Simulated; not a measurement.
# Co4B4Y2, RPBE: a self-consistent calculation at fixed positions

Program: an electronic-structure code (development build), plane waves with its own PAW datasets. The cell is disordered. It was generated, and needn't be a real material.

## Input

Lengths are in Å, energies in eV and positions fractional. Keys for the starting density, mixing and convergence are left out.

```yaml
crystal:
  lattice:
    - [5.528815, 0.585037, -0.345559]
    - [-0.525775, 4.611353, 0.171148]
    - [0.491395, -0.114396, 4.776424]
  atoms:
    - { symbol: Co, position: [0.565415, 0.348169, 0.966173] }
    - { symbol: Co, position: [0.799652, 0.015452, 0.753797] }
    - { symbol: Co, position: [0.122297, 0.841621, 0.516989] }
    - { symbol: Co, position: [0.389258, 0.49936, 0.376627] }
    - { symbol: B, position: [0.536598, 0.109178, 0.464798] }
    - { symbol: B, position: [0.150033, 0.464722, 0.863524] }
    - { symbol: B, position: [0.53168, 0.720676, 0.763925] }
    - { symbol: B, position: [0.771602, 0.866909, 0.190414] }
    - { symbol: "Y", position: [0.215098, 0.971803, 0.012729] }
    - { symbol: "Y", position: [0.89748, 0.384972, 0.340811] }
kpoints:
  mp_grid: { grid: [3, 4, 4], shift: [0.5, 0.0, 0.5] }
magnetization:
  spin_polarized: false
scf:
  occupations: { method: fermi_dirac }
  lower_state_search: "off"
hamiltonian:
  pseudopotentials: { kind: paw }
  xc: rpbe
basis:
  ecutwfc: 420
```

## Result

- Free energy: -28856.9287 eV per cell, -2885.6929 eV per atom (its zero depends on the PAW datasets)
- Energy extrapolated to zero smearing: -28856.7599 eV per cell
- Valence electrons: 102
- k-points at the start of the run: 24
- Spin: not polarised

Electrons near each atom are the smooth valence density's integral over a sphere (radii in Å: Co 1.39, B 1.15, Y 1.40). The spheres may overlap, only waves up to 11 Å⁻¹ are summed, and the values aren't ionic charges.

| Atom | Electrons |
|---|---|
| Co 1 | 16.97 |
| Co 2 | 17.22 |
| Co 3 | 17.03 |
| Co 4 | 16.91 |
| B 5 | 2.64 |
| B 6 | 2.47 |
| B 7 | 2.70 |
| B 8 | 2.52 |
| Y 9 | 9.44 |
| Y 10 | 9.26 |

Long-wave Fourier components of the smooth valence density, as its integral over the cell times exp(-iG·r), in electrons:

| h k l | d, Å | Re | Im |
|---|---|---|---|
| 1 0 0 | 5.566 | -4.29 | -1.56 |
| 0 0 1 | 4.800 | -6.63 | 3.24 |
| 0 1 0 | 4.644 | 1.84 | -3.07 |
| 1 0 1 | 3.704 | -28.0 | 17.1 |
| 1 -1 0 | 3.584 | 7.41 | -7.36 |
| 1 0 -1 | 3.570 | 0.66 | 7.62 |
| 1 1 0 | 3.548 | 38.5 | 21.5 |
| 0 1 1 | 3.341 | 0.22 | 5.16 |
| 0 1 -1 | 3.334 | 2.82 | -39.4 |
| 1 -1 1 | 2.904 | -2.06 | -8.82 |
| 1 1 1 | 2.888 | -16.1 | -1.51 |
| 1 -1 -1 | 2.841 | 6.44 | -8.42 |
| 1 1 -1 | 2.819 | 4.00 | -6.70 |
| 2 0 0 | 2.783 | -1.40 | -1.25 |

This state isn't known to be the ground state.
